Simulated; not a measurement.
# RbF3Sn, PBEsol: a self-consistent calculation at fixed positions

Program: an electronic-structure code (development build), plane waves with its own PAW datasets. The cell is a known structure type with other elements put in, at an estimated volume. It was generated, and needn't be a real material.

## Input

Lengths are in Å, energies in eV and positions fractional. Keys for the starting density, mixing and convergence are left out.

```yaml
crystal:
  lattice:
    - [4.627308, 0.0, 0.0]
    - [0.0, 4.627308, 0.0]
    - [0.0, 0.0, 4.627308]
  atoms:
    - { symbol: Rb, position: [0.5, 0.5, 0.5] }
    - { symbol: F, position: [0.5, 0.0, 0.0] }
    - { symbol: F, position: [0.0, 0.5, 0.0] }
    - { symbol: F, position: [0.0, 0.0, 0.5] }
    - { symbol: Sn, position: [0.0, 0.0, 0.0] }
kpoints:
  mp_grid: { grid: [4, 4, 4], shift: [0.0, 0.0, 0.0] }
magnetization:
  spin_polarized: false
scf:
  occupations: { method: tetrahedron }
  lower_state_search: "off"
hamiltonian:
  pseudopotentials: { kind: paw }
  xc: pbesol
basis:
  ecutwfc: 420
```

## Result

- Free energy: -11571.6692 eV per cell, -2314.3338 eV per atom (its zero depends on the PAW datasets)
- Valence electrons: 44
- k-points at the start of the run: 10
- Spin: not polarised

Electrons near each atom are the smooth valence density's integral over a sphere (radii in Å: Rb 1.40, F 0.96, Sn 1.40). The spheres may overlap, only waves up to 11 Å⁻¹ are summed, and the values aren't ionic charges.

| Atom | Electrons |
|---|---|
| Rb 1 | 7.43 |
| F 2 | 6.67 |
| F 3 | 6.67 |
| F 4 | 6.67 |
| Sn 5 | 12.08 |

Long-wave Fourier components of the smooth valence density, as the integral over the cell of the density times exp(-iG·r), in electrons:

| h k l | d, Å | Re | Im |
|---|---|---|---|
| 0 0 1 | 4.627 | 10.9 | 0.00 |
| 0 1 0 | 4.627 | 10.9 | 0.00 |
| 1 0 0 | 4.627 | 10.9 | 0.00 |
| 0 1 1 | 3.272 | 7.54 | 0.00 |
| 0 1 -1 | 3.272 | 7.54 | 0.00 |
| 1 0 1 | 3.272 | 7.54 | 0.00 |
| 1 0 -1 | 3.272 | 7.54 | 0.00 |
| 1 1 0 | 3.272 | 7.54 | 0.00 |
| 1 -1 0 | 3.272 | 7.54 | 0.00 |
| 1 1 1 | 2.672 | -11.6 | 0.00 |
| 1 1 -1 | 2.672 | -11.6 | 0.00 |
| 1 -1 1 | 2.672 | -11.6 | 0.00 |
| 1 -1 -1 | 2.672 | -11.6 | 0.00 |
| 0 0 2 | 2.314 | 22.8 | 0.00 |

This state isn't known to be the ground state.
